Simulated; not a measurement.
# TiP, PBE: a self-consistent calculation at fixed positions

Program: an electronic-structure code (development build), plane waves with its own PAW datasets. The cell is a known structure type with other elements put in, at an estimated volume. It was generated, and needn't be a real material.

## Input

Lengths are in Å, energies in eV and positions fractional. Keys for the starting density, mixing and convergence are left out.

```yaml
crystal:
  lattice:
    - [0.0, 2.59688984, 2.59688984]
    - [2.59688984, 0.0, 2.59688984]
    - [2.59688984, 2.59688984, 0.0]
  atoms:
    - { symbol: Ti, position: [0.0, 0.0, 0.0], spin: 1.0 }
    - { symbol: P, position: [0.5, 0.5, 0.5] }
kpoints:
  mp_grid: { grid: [6, 6, 6], shift: [0.0, 0.0, 0.0] }
magnetization:
  spin_polarized: true
scf:
  occupations: { method: fermi_dirac, width: 0.0555 }
hamiltonian:
  pseudopotentials: { kind: paw }
  xc: pbe
basis:
  ecutwfc: 420
```

## Result

- Free energy: -3257.4181 eV per cell, -1628.7090 eV per atom (its zero depends on the PAW datasets)
- Energy extrapolated to zero smearing: -3257.4088 eV per cell
- Valence electrons: 17
- k-points at the start of the run: 16
- Spin: collinear, with every site's spin moment under 0.01 μB

Electrons near each atom are the smooth valence density's integral over a sphere (radii in Å: Ti 1.40, P 1.39). The spheres may overlap, only waves up to 11 Å⁻¹ are summed, and the values aren't ionic charges.

| Atom | Electrons |
|---|---|
| Ti 1 | 10.82 |
| P 2 | 4.65 |

Long-wave Fourier components of the smooth valence density, as the integral over the cell of the density times exp(-iG·r), in electrons:

| h k l | d, Å | Re | Im |
|---|---|---|---|
| 0 0 1 | 2.999 | 5.44 | 0.00 |
| 0 1 0 | 2.999 | 5.44 | 0.00 |
| 1 0 0 | 2.999 | 5.44 | 0.00 |
| 1 1 1 | 2.999 | 5.44 | 0.00 |
| 0 1 1 | 2.597 | 7.59 | 0.00 |
| 1 0 1 | 2.597 | 7.59 | 0.00 |
| 1 1 0 | 2.597 | 7.59 | 0.00 |
| 0 1 -1 | 1.836 | 4.39 | 0.00 |
| 1 0 -1 | 1.836 | 4.39 | 0.00 |
| 1 1 2 | 1.836 | 4.39 | 0.00 |
| 1 2 1 | 1.836 | 4.39 | 0.00 |
| 1 -1 0 | 1.836 | 4.39 | 0.00 |
| 2 1 1 | 1.836 | 4.39 | 0.00 |
| 0 1 2 | 1.566 | 3.48 | 0.00 |

This state isn't known to be the ground state.
